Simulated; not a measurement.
# MgFe, a composed functional: a self-consistent calculation at fixed positions

Program: an electronic-structure code (development build), plane waves with its own PAW datasets. The cell is a known structure type with other elements put in, then strained and with its atoms displaced. It was generated, and needn't be a real material.

## Input

Lengths are in Å, energies in eV and positions fractional. Keys for the starting density, mixing and convergence are left out.

```yaml
crystal:
  lattice:
    - [2.706006, -0.008942, -0.061672]
    - [-1.360747, 2.345536, 0.089326]
    - [-0.095538, 0.104624, 4.221277]
  atoms:
    - { symbol: Mg, position: [0.399582, 0.61679, 0.48145] }
    - { symbol: Fe, position: [0.034846, 0.046294, 0.987438] }
kpoints:
  mp_grid: { grid: [8, 8, 4], shift: [0.5, 0.0, 0.0] }
magnetization:
  spin_polarized: false
scf:
  occupations: { method: fermi_dirac }
  lower_state_search: "off"
hamiltonian:
  pseudopotentials: { kind: paw }
  xc: { exchange: { rpw86: 0.11, rpbe: 0.89 }, correlation: vwn5 }
basis:
  ecutwfc: 420
```

## Result

- Free energy: -6454.1225 eV per cell, -3227.0613 eV per atom (its zero depends on the PAW datasets)
- Energy extrapolated to zero smearing: -6454.0652 eV per cell
- Valence electrons: 26
- k-points at the start of the run: 128
- Spin: not polarised

Electrons near each atom are the smooth valence density's integral over a sphere (radii in Å: Mg 1.40, Fe 1.40). The spheres may overlap, only waves up to 11 Å⁻¹ are summed, and the values aren't ionic charges.

| Atom | Electrons |
|---|---|
| Mg 1 | 9.49 |
| Fe 2 | 15.73 |

Long-wave Fourier components of the smooth valence density, as its integral over the cell times exp(-iG·r), in electrons:

| h k l | d, Å | Re | Im |
|---|---|---|---|
| 0 0 1 | 4.214 | 5.27 | 0.10 |
| 1 -1 0 | 2.346 | 11.0 | 6.88 |
| 0 1 0 | 2.339 | 4.58 | 1.45 |
| 1 0 0 | 2.336 | 4.34 | -5.81 |
| 1 -1 -1 | 2.108 | 6.94 | -5.69 |
| 0 0 2 | 2.107 | 14.4 | 2.74 |
| 0 1 1 | 2.089 | 13.4 | -5.26 |
| 1 0 -1 | 2.056 | 13.3 | 0.35 |
| 1 0 1 | 2.031 | 12.7 | 2.75 |
| 0 1 -1 | 2.003 | 11.6 | -7.35 |
| 1 -1 1 | 1.996 | 7.77 | -4.46 |
| 1 -1 -2 | 1.620 | 8.69 | 3.90 |
| 0 1 2 | 1.605 | 2.18 | 1.50 |
| 1 0 -2 | 1.576 | 1.47 | -4.22 |

This state isn't known to be the ground state.
